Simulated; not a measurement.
# Au8In4Rb, PBE: a self-consistent calculation at fixed positions

Program: an electronic-structure code (development build), plane waves with its own PAW datasets. The cell is a crystal's, with a point defect. It was generated, and needn't be a real material.

## Input

Lengths are in Å, energies in eV and positions fractional. Keys for the starting density, mixing and convergence are left out.

```yaml
crystal:
  lattice:
    - [-4.247415, 4.453394, 4.099855]
    - [4.456207, -4.525481, 4.399789]
    - [4.329889, 4.607955, -4.176832]
  atoms:
    - { symbol: Au, position: [0.992342, 0.505597, 0.784864] }
    - { symbol: Au, position: [0.480517, 0.668659, 0.485919] }
    - { symbol: Au, position: [0.662134, 0.169892, 0.160863] }
    - { symbol: Au, position: [0.176816, 0.944232, 0.50247] }
    - { symbol: Au, position: [0.49558, 0.321931, 0.493301] }
    - { symbol: Au, position: [0.033096, 0.480712, 0.207628] }
    - { symbol: Au, position: [0.845288, 0.988605, 0.52166] }
    - { symbol: Au, position: [0.305449, 0.814292, 0.80528] }
    - { symbol: In, position: [0.610101, 0.124013, 0.762022] }
    - { symbol: In, position: [0.148064, 0.326259, 0.511849] }
    - { symbol: In, position: [0.331141, 0.841728, 0.203258] }
    - { symbol: In, position: [0.857522, 0.645175, 0.512411] }
    - { symbol: Rb, position: [0.713624, 0.728549, 0.00488] }
kpoints:
  mp_grid: { grid: [3, 3, 3], shift: [0.5, 0.5, 0.0] }
magnetization:
  spin_polarized: false
scf:
  occupations: { method: fermi_dirac }
  lower_state_search: "off"
hamiltonian:
  pseudopotentials: { kind: paw }
  xc: pbe
basis:
  ecutwfc: 420
```

## Result

- Free energy: -130854.6904 eV per cell, -10065.7454 eV per atom (its zero depends on the PAW datasets)
- Energy extrapolated to zero smearing: -130854.6116 eV per cell
- Valence electrons: 213
- k-points at the start of the run: 14
- Spin: not polarised

Electrons near each atom are the smooth valence density's integral over a sphere (radii in Å: Au 1.40, In 1.40, Rb 1.40). The spheres may overlap, only waves up to 11 Å⁻¹ are summed, and the values aren't ionic charges.

| Atom | Electrons |
|---|---|
| Au 1 | 17.86 |
| Au 2 | 17.83 |
| Au 3 | 17.79 |
| Au 4 | 17.93 |
| Au 5 | 17.83 |
| Au 6 | 17.77 |
| Au 7 | 17.88 |
| Au 8 | 17.92 |
| In 9 | 11.41 |
| In 10 | 11.46 |
| In 11 | 11.40 |
| In 12 | 11.54 |
| Rb 13 | 7.48 |

Long-wave Fourier components of the smooth valence density, as its integral over the cell times exp(-iG·r), in electrons:

| h k l | d, Å | Re | Im |
|---|---|---|---|
| 0 0 1 | 6.365 | -55.6 | 4.03 |
| 0 1 0 | 6.261 | -0.71 | 13.3 |
| 0 1 -1 | 6.250 | 7.12 | -2.98 |
| 1 -1 0 | 6.244 | -47.6 | -2.43 |
| 1 0 0 | 6.141 | 0.12 | -3.72 |
| 1 0 -1 | 5.955 | -4.26 | 6.20 |
| 1 -1 1 | 4.530 | -42.5 | 2.27 |
| 1 -1 -1 | 4.388 | -53.3 | 5.91 |
| 1 1 -1 | 4.245 | -20.0 | -0.26 |
| 1 0 1 | 3.671 | 5.13 | 10.9 |
| 1 -2 1 | 3.669 | -24.7 | -8.49 |
| 0 1 1 | 3.657 | -14.5 | 2.96 |
| 0 1 -2 | 3.650 | 25.4 | 13.1 |
| 1 -2 0 | 3.632 | 8.33 | -8.60 |

This state isn't known to be the ground state.
